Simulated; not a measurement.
# PdCs2Cl6, PBEsol: a self-consistent calculation at fixed positions

Program: an electronic-structure code (development build), plane waves with its own PAW datasets. The cell is a known structure type with other elements put in, at an estimated volume. It was generated, and needn't be a real material.

## Input

Lengths are in Å, energies in eV and positions fractional. Keys for the starting density, mixing and convergence are left out.

```yaml
crystal:
  lattice:
    - [0.0, 5.073415, 5.073415]
    - [5.073415, 0.0, 5.073415]
    - [5.073415, 5.073415, 0.0]
  atoms:
    - { symbol: Pd, position: [0.0, 0.0, 0.0] }
    - { symbol: Cs, position: [0.25, 0.25, 0.25] }
    - { symbol: Cs, position: [0.75, 0.75, 0.75] }
    - { symbol: Cl, position: [0.76, 0.24, 0.24] }
    - { symbol: Cl, position: [0.24, 0.76, 0.24] }
    - { symbol: Cl, position: [0.24, 0.76, 0.76] }
    - { symbol: Cl, position: [0.76, 0.24, 0.76] }
    - { symbol: Cl, position: [0.24, 0.24, 0.76] }
    - { symbol: Cl, position: [0.76, 0.76, 0.24] }
kpoints:
  mp_grid: { grid: [3, 3, 3], shift: [0.0, 0.0, 0.0] }
magnetization:
  spin_polarized: false
scf:
  occupations: { method: fermi_dirac, width: 0.0698 }
  lower_state_search: "off"
hamiltonian:
  pseudopotentials: { kind: paw }
  xc: pbesol
basis:
  ecutwfc: 420
```

## Result

- Free energy: -24453.7763 eV per cell, -2717.0863 eV per atom (its zero depends on the PAW datasets)
- Energy extrapolated to zero smearing: -24453.7760 eV per cell
- Valence electrons: 78
- k-points at the start of the run: 4
- Spin: not polarised

Electrons near each atom are the smooth valence density's integral over a sphere (radii in Å: Pd 1.40, Cs 1.40, Cl 1.28). The spheres may overlap, only waves up to 11 Å⁻¹ are summed, and the values aren't ionic charges.

| Atom | Electrons |
|---|---|
| Pd 1 | 17.14 |
| Cs 2 | 6.69 |
| Cs 3 | 6.69 |
| Cl 4 | 6.11 |
| Cl 5 | 6.11 |
| Cl 6 | 6.11 |
| Cl 7 | 6.11 |
| Cl 8 | 6.11 |
| Cl 9 | 6.11 |

Long-wave Fourier components of the smooth valence density, as its integral over the cell times exp(-iG·r), in electrons:

| h k l | d, Å | Re | Im |
|---|---|---|---|
| 0 0 1 | 5.858 | 17.9 | 0.00 |
| 0 1 0 | 5.858 | 17.9 | 0.00 |
| 1 0 0 | 5.858 | 17.9 | 0.00 |
| 1 1 1 | 5.858 | 17.9 | 0.00 |
| 0 1 1 | 5.073 | 14.3 | 0.00 |
| 1 0 1 | 5.073 | 14.3 | 0.00 |
| 1 1 0 | 5.073 | 14.3 | 0.00 |
| 0 1 -1 | 3.587 | 12.4 | 0.00 |
| 1 0 -1 | 3.587 | 12.4 | 0.00 |
| 1 1 2 | 3.587 | 12.4 | 0.00 |
| 1 -1 0 | 3.587 | 12.4 | 0.00 |
| 1 2 1 | 3.587 | 12.4 | 0.00 |
| 2 1 1 | 3.587 | 12.4 | 0.00 |
| 0 1 2 | 3.059 | 11.2 | 0.00 |

This state isn't known to be the ground state.
